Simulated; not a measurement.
# Fe2C2O6, a composed functional: a self-consistent calculation at fixed positions

Program: an electronic-structure code (development build), plane waves with its own PAW datasets. The cell matches entry 9016154 of the Crystallography Open Database, at 1.013 times its volume per atom.

## Input

Lengths are in Å, energies in eV and positions fractional. Keys for the starting density, mixing and convergence are left out.

```yaml
crystal:
  lattice:
    - [2.1833328, 1.26055152, 4.19651491]
    - [-2.1833328, 1.26055152, 4.19651491]
    - [0.0, -2.52109299, 4.19651491]
  atoms:
    - { symbol: Fe, position: [0.0, 0.0, 0.0] }
    - { symbol: Fe, position: [0.5, 0.5, 0.5] }
    - { symbol: C, position: [0.25, 0.25, 0.25] }
    - { symbol: C, position: [0.75, 0.75, 0.75] }
    - { symbol: O, position: [0.5387, 0.9613, 0.25] }
    - { symbol: O, position: [0.25, 0.5387, 0.9613] }
    - { symbol: O, position: [0.9613, 0.25, 0.5387] }
    - { symbol: O, position: [0.4613, 0.0387, 0.75] }
    - { symbol: O, position: [0.75, 0.4613, 0.0387] }
    - { symbol: O, position: [0.0387, 0.75, 0.4613] }
kpoints:
  mp_grid: { grid: [5, 5, 5], shift: [0.0, 0.0, 0.0] }
magnetization:
  spin_polarized: false
scf:
  occupations: { method: cold, width: 0.0572 }
  lower_state_search: "off"
hamiltonian:
  pseudopotentials: { kind: paw }
  xc:
    exchange: { pbe: { weight: 1.0, kappa: 1.072, mu: 0.1628 } }
    correlation: pbe
basis:
  ecutwfc: 420
```

## Result

- Free energy: -12793.2695 eV per cell, -1279.3270 eV per atom (its zero depends on the PAW datasets)
- Energy extrapolated to zero smearing: -12793.2695 eV per cell
- Valence electrons: 76
- k-points at the start of the run: 19
- Spin: not polarised

Electrons near each atom are the smooth valence density's integral over a sphere (radii in Å: Fe 1.40, C 1.06, O 0.95). The spheres may overlap, only waves up to 11 Å⁻¹ are summed, and the values aren't ionic charges.

| Atom | Electrons |
|---|---|
| Fe 1 | 17.46 |
| Fe 2 | 17.46 |
| C 3 | 6.33 |
| C 4 | 6.33 |
| O 5 | 6.12 |
| O 6 | 6.12 |
| O 7 | 6.12 |
| O 8 | 6.12 |
| O 9 | 6.12 |
| O 10 | 6.12 |

Long-wave Fourier components of the smooth valence density, as its integral over the cell times exp(-iG·r), in electrons:

| h k l | d, Å | Re | Im |
|---|---|---|---|
| 1 1 0 | 3.242 | 14.6 | 0.00 |
| 0 1 1 | 3.242 | 14.6 | 0.00 |
| 1 0 1 | 3.242 | 14.6 | 0.00 |
| 1 2 1 | 2.419 | 26.9 | 0.00 |
| 2 1 1 | 2.419 | 26.9 | 0.00 |
| 1 1 2 | 2.419 | 26.9 | 0.00 |
| 0 1 -1 | 2.183 | 11.7 | 0.00 |
| 1 0 -1 | 2.183 | 11.7 | 0.00 |
| 1 -1 0 | 2.183 | 11.7 | 0.00 |
| 2 2 2 | 2.098 | -4.07 | 0.00 |
| 0 1 2 | 1.937 | -14.0 | 0.00 |
| 1 2 0 | 1.937 | -14.0 | 0.00 |
| 2 1 0 | 1.937 | 14.0 | 0.00 |
| 0 2 1 | 1.937 | 14.0 | 0.00 |

This state isn't known to be the ground state.
